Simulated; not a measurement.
# Ce2Cr2Ge6, r2SCAN +U: a self-consistent calculation at fixed positions

Program: an electronic-structure code (development build), plane waves with its own PAW datasets. The cell matches entry 4002000 of the Crystallography Open Database, at 0.982 times its volume per atom.

## Input

Lengths are in Å, energies in eV and positions fractional. Keys for the starting density, mixing and convergence are left out.

```yaml
crystal:
  lattice:
    - [6.113326, 0.0, 0.0]
    - [-3.056663, 5.2943, 0.0]
    - [0.0, 0.0, 5.688077]
  atoms:
    - { symbol: Ce, position: [0.3333, 0.6667, 0.75] }
    - { symbol: Ce, position: [0.6666, 0.3333, 0.25] }
    - { symbol: Cr, position: [0.0, 0.0, 0.0] }
    - { symbol: Cr, position: [0.0, 0.0, 0.5] }
    - { symbol: Ge, position: [0.19308, 0.3862, 0.25] }
    - { symbol: Ge, position: [0.80688, 0.19308, 0.75] }
    - { symbol: Ge, position: [0.6138, 0.80688, 0.25] }
    - { symbol: Ge, position: [0.80692, 0.6138, 0.75] }
    - { symbol: Ge, position: [0.19312, 0.80692, 0.25] }
    - { symbol: Ge, position: [0.3862, 0.19312, 0.75] }
kpoints:
  mp_grid: { grid: [4, 4, 3], shift: [0.0, 0.0, 0.0] }
magnetization:
  spin_polarized: false
scf:
  occupations: { method: gaussian, width: 0.017 }
hamiltonian:
  pseudopotentials: { kind: paw }
  xc: r2scan
  hubbard:
    projectors: all-electron-ortho-atomic
    sites:
      - { species: Ce, l: f, u: 8.22, j: 0.69 }
      - { species: Cr, l: d, u: 5.78, j: 0.79 }
basis:
  ecutwfc: 500
```

## Result

- Free energy: -45748.9117 eV per cell, -4574.8912 eV per atom (its zero depends on the PAW datasets)
- Energy extrapolated to zero smearing: -45748.9109 eV per cell
- Valence electrons: 136
- k-points at the start of the run: 26 (the crystal's symmetry wasn't imposed)
- Spin: not polarised

Electrons near each atom are the smooth valence density's integral over a sphere (radii in Å: Ce 1.40, Cr 1.40, Ge 1.40). The spheres may overlap, only waves up to 11 Å⁻¹ are summed, and the values aren't ionic charges.

| Atom | Electrons |
|---|---|
| Ce 1 | 9.30 |
| Ce 2 | 9.30 |
| Cr 3 | 13.59 |
| Cr 4 | 13.59 |
| Ge 5 | 13.20 |
| Ge 6 | 13.20 |
| Ge 7 | 13.21 |
| Ge 8 | 13.20 |
| Ge 9 | 13.20 |
| Ge 10 | 13.21 |

Eigenvalues of the Hubbard occupation matrices (for one spin):

- Ce 1 4f: 0.00 0.01 0.01 0.01 0.01 0.01 0.45
- Ce 2 4f: 0.00 0.01 0.01 0.01 0.01 0.01 0.45
- Cr 3 3d: 0.17 0.23 0.48 0.84 0.91
- Cr 4 3d: 0.17 0.22 0.50 0.84 0.91

Long-wave Fourier components of the smooth valence density, as its integral over the cell times exp(-iG·r), in electrons:

| h k l | d, Å | Re | Im |
|---|---|---|---|
| 0 1 0 | 5.294 | 14.5 | 0.00 |
| 1 0 0 | 5.294 | 14.5 | 0.00 |
| 1 -1 0 | 5.294 | 14.5 | 0.00 |
| 0 1 1 | 3.875 | 15.6 | 0.00 |
| 0 1 -1 | 3.875 | -15.6 | 0.00 |
| 1 0 1 | 3.875 | -15.6 | 0.00 |
| 1 0 -1 | 3.875 | 15.6 | 0.00 |
| 1 -1 1 | 3.875 | 15.6 | 0.00 |
| 1 -1 -1 | 3.875 | -15.6 | 0.00 |
| 1 1 0 | 3.057 | 13.4 | 0.00 |
| 1 -2 0 | 3.057 | 13.4 | 0.00 |
| 2 -1 0 | 3.057 | 13.3 | 0.01 |
| 0 0 2 | 2.844 | -46.2 | 0.00 |
| 1 1 1 | 2.692 | -0.03 | 0.00 |

This state isn't known to be the ground state.
